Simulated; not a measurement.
# Zn2AgAu, PBE: a self-consistent calculation at fixed positions

Program: an electronic-structure code (development build), plane waves with its own PAW datasets. The cell is strained, with displaced atoms. It was generated, and needn't be a real material.

## Input

Lengths are in Å, energies in eV and positions fractional. Keys for the starting density, mixing and convergence are left out.

```yaml
crystal:
  lattice:
    - [-0.013643, 3.092412, 3.139292]
    - [3.161206, -0.028732, 3.154381]
    - [3.223515, 3.16981, -0.091042]
  atoms:
    - { symbol: Zn, position: [0.259545, 0.247839, 0.252898] }
    - { symbol: Zn, position: [0.767988, 0.730778, 0.752427] }
    - { symbol: Ag, position: [0.988553, 0.999774, 0.016147] }
    - { symbol: Au, position: [0.484836, 0.509601, 0.496658] }
kpoints:
  mp_grid: { grid: [5, 5, 5], shift: [0.5, 0.5, 0.0] }
magnetization:
  spin_polarized: false
scf:
  occupations: { method: fermi_dirac }
  lower_state_search: "off"
hamiltonian:
  pseudopotentials: { kind: paw }
  xc: pbe
basis:
  ecutwfc: 420
```

## Result

- Free energy: -27378.5112 eV per cell, -6844.6278 eV per atom (its zero depends on the PAW datasets)
- Energy extrapolated to zero smearing: -27378.4941 eV per cell
- Valence electrons: 62
- k-points at the start of the run: 63
- Spin: not polarised

Electrons near each atom are the smooth valence density's integral over a sphere (radii in Å: Zn 1.40, Ag 1.40, Au 1.40). The spheres may overlap, only waves up to 11 Å⁻¹ are summed, and the values aren't ionic charges.

| Atom | Electrons |
|---|---|
| Zn 1 | 11.31 |
| Zn 2 | 11.30 |
| Ag 3 | 18.13 |
| Au 4 | 17.90 |

Long-wave Fourier components of the smooth valence density, as its integral over the cell times exp(-iG·r), in electrons:

| h k l | d, Å | Re | Im |
|---|---|---|---|
| 0 0 1 | 3.759 | 0.55 | -1.76 |
| 0 1 0 | 3.663 | -0.29 | 0.77 |
| 1 0 0 | 3.638 | 1.20 | -0.31 |
| 1 1 1 | 3.619 | 1.24 | -1.17 |
| 0 1 1 | 3.198 | 8.10 | -2.70 |
| 1 1 0 | 3.190 | 8.06 | 1.74 |
| 1 0 1 | 3.144 | 7.97 | 2.83 |
| 1 0 -1 | 2.286 | 32.3 | 1.35 |
| 0 1 -1 | 2.277 | 32.3 | 1.49 |
| 1 1 2 | 2.259 | 32.0 | -1.34 |
| 1 2 1 | 2.233 | 31.7 | 0.14 |
| 1 -1 0 | 2.226 | 31.3 | -0.16 |
| 2 1 1 | 2.203 | 31.1 | -0.04 |
| 1 1 -1 | 1.955 | 0.90 | 1.31 |

This state isn't known to be the ground state.
